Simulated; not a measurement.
# Nb2Tm6Fe, a composed functional: a self-consistent calculation at fixed positions

Program: an electronic-structure code (development build), plane waves with its own PAW datasets. The cell is a known structure type with other elements put in, at an estimated volume. It was generated, and needn't be a real material.

## Input

Lengths are in Å, energies in eV and positions fractional. Keys for the starting density, mixing and convergence are left out.

```yaml
crystal:
  lattice:
    - [7.63403115, 0.0, 0.0]
    - [-3.81701557, 6.61126902, 0.0]
    - [0.0, 0.0, 3.92727265]
  atoms:
    - { symbol: Nb, position: [0.3333, 0.6667, 0.0] }
    - { symbol: Nb, position: [0.6667, 0.3333, 0.0] }
    - { symbol: Tm, position: [0.242, 0.0, 0.0] }
    - { symbol: Tm, position: [0.758, 0.758, 0.0] }
    - { symbol: Tm, position: [0.0, 0.242, 0.0] }
    - { symbol: Tm, position: [0.597, 0.0, 0.5] }
    - { symbol: Tm, position: [0.403, 0.403, 0.5] }
    - { symbol: Tm, position: [0.0, 0.597, 0.5] }
    - { symbol: Fe, position: [0.0, 0.0, 0.5] }
kpoints:
  mp_grid: { grid: [3, 3, 5], shift: [0.0, 0.0, 0.5] }
magnetization:
  spin_polarized: false
scf:
  occupations: { method: fermi_dirac, width: 0.0706 }
  lower_state_search: standard
hamiltonian:
  pseudopotentials: { kind: paw }
  xc: { exchange: r2scan, correlation: pbe }
basis:
  ecutwfc: 500
```

## Result

- Free energy: -91123.7213 eV per cell, -10124.8579 eV per atom (its zero depends on the PAW datasets)
- Energy extrapolated to zero smearing: -91123.2956 eV per cell
- Valence electrons: 180
- k-points at the start of the run: 23 (the crystal's symmetry wasn't imposed)
- Spin: not polarised

Electrons near each atom are the smooth valence density's integral over a sphere (radii in Å: Nb 1.40, Tm 1.40, Fe 1.40). The spheres may overlap, only waves up to 11 Å⁻¹ are summed, and the values aren't ionic charges.

| Atom | Electrons |
|---|---|
| Nb 1 | 11.41 |
| Nb 2 | 11.41 |
| Tm 3 | 21.10 |
| Tm 4 | 21.10 |
| Tm 5 | 21.10 |
| Tm 6 | 20.96 |
| Tm 7 | 20.97 |
| Tm 8 | 20.96 |
| Fe 9 | 15.91 |

Long-wave Fourier components of the smooth valence density, as its integral over the cell times exp(-iG·r), in electrons:

| h k l | d, Å | Re | Im |
|---|---|---|---|
| 0 1 0 | 6.611 | 13.3 | 0.00 |
| 1 0 0 | 6.611 | 13.3 | 0.00 |
| 1 -1 0 | 6.611 | 13.3 | 0.00 |
| 0 0 1 | 3.927 | 4.29 | 0.00 |
| 1 1 0 | 3.817 | -8.90 | 3.32 |
| 1 -2 0 | 3.817 | -8.90 | 3.32 |
| 2 -1 0 | 3.817 | -8.90 | -3.32 |
| 0 1 1 | 3.377 | 9.31 | 0.00 |
| 0 1 -1 | 3.377 | 9.32 | 0.00 |
| 1 0 1 | 3.377 | 9.32 | 0.00 |
| 1 0 -1 | 3.377 | 9.31 | 0.00 |
| 1 -1 1 | 3.377 | 9.31 | 0.00 |
| 1 -1 -1 | 3.377 | 9.31 | 0.00 |
| 0 2 0 | 3.306 | 16.3 | 0.00 |

This state isn't known to be the ground state.
